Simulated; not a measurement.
# Gd2Li4, PBE: a self-consistent calculation at fixed positions

Program: an electronic-structure code (development build), plane waves with its own PAW datasets. The cell is a known structure type with other elements put in, at an estimated volume. It was generated, and needn't be a real material.

## Input

Lengths are in Å, energies in eV and positions fractional. Keys for the starting density, mixing and convergence are left out.

```yaml
crystal:
  lattice:
    - [0.0, 4.122477, 4.122477]
    - [4.122477, 0.0, 4.122477]
    - [4.122477, 4.122477, 0.0]
  atoms:
    - { symbol: Gd, position: [0.0, 0.0, 0.0] }
    - { symbol: Gd, position: [0.25, 0.25, 0.25] }
    - { symbol: Li, position: [0.625, 0.625, 0.625] }
    - { symbol: Li, position: [0.125, 0.625, 0.625] }
    - { symbol: Li, position: [0.625, 0.625, 0.125] }
    - { symbol: Li, position: [0.625, 0.125, 0.625] }
kpoints:
  mp_grid: { grid: [4, 4, 4], shift: [0.0, 0.0, 0.0] }
magnetization:
  spin_polarized: false
scf:
  occupations: { method: fermi_dirac, width: 0.1323 }
  lower_state_search: "off"
hamiltonian:
  pseudopotentials: { kind: paw }
  xc: pbe
basis:
  ecutwfc: 420
```

## Result

- Free energy: -19469.3957 eV per cell, -3244.8993 eV per atom (its zero depends on the PAW datasets)
- Energy extrapolated to zero smearing: -19468.0970 eV per cell
- Valence electrons: 48
- k-points at the start of the run: 8
- Spin: not polarised

Electrons near each atom are the smooth valence density's integral over a sphere (radii in Å: Gd 1.40, Li 1.40). The spheres may overlap, only waves up to 11 Å⁻¹ are summed, and the values aren't ionic charges.

| Atom | Electrons |
|---|---|
| Gd 1 | 15.82 |
| Gd 2 | 15.82 |
| Li 3 | 2.63 |
| Li 4 | 2.63 |
| Li 5 | 2.63 |
| Li 6 | 2.63 |

Long-wave Fourier components of the smooth valence density, as its integral over the cell times exp(-iG·r), in electrons:

| h k l | d, Å | Re | Im |
|---|---|---|---|
| 0 0 1 | 4.760 | 10.7 | -10.7 |
| 0 1 0 | 4.760 | 10.7 | -10.7 |
| 1 0 0 | 4.760 | 10.7 | -10.7 |
| 1 1 1 | 4.760 | 10.7 | 10.7 |
| 0 1 -1 | 2.915 | 20.5 | 0.00 |
| 1 0 -1 | 2.915 | 20.5 | 0.00 |
| 1 1 2 | 2.915 | 20.5 | 0.00 |
| 1 -1 0 | 2.915 | 20.5 | 0.00 |
| 1 2 1 | 2.915 | 20.5 | 0.00 |
| 2 1 1 | 2.915 | 20.5 | 0.00 |
| 0 1 2 | 2.486 | 11.2 | 11.2 |
| 0 2 1 | 2.486 | 11.2 | 11.2 |
| 1 0 2 | 2.486 | 11.2 | 11.2 |
| 1 1 -1 | 2.486 | 11.2 | -11.2 |

This state isn't known to be the ground state.
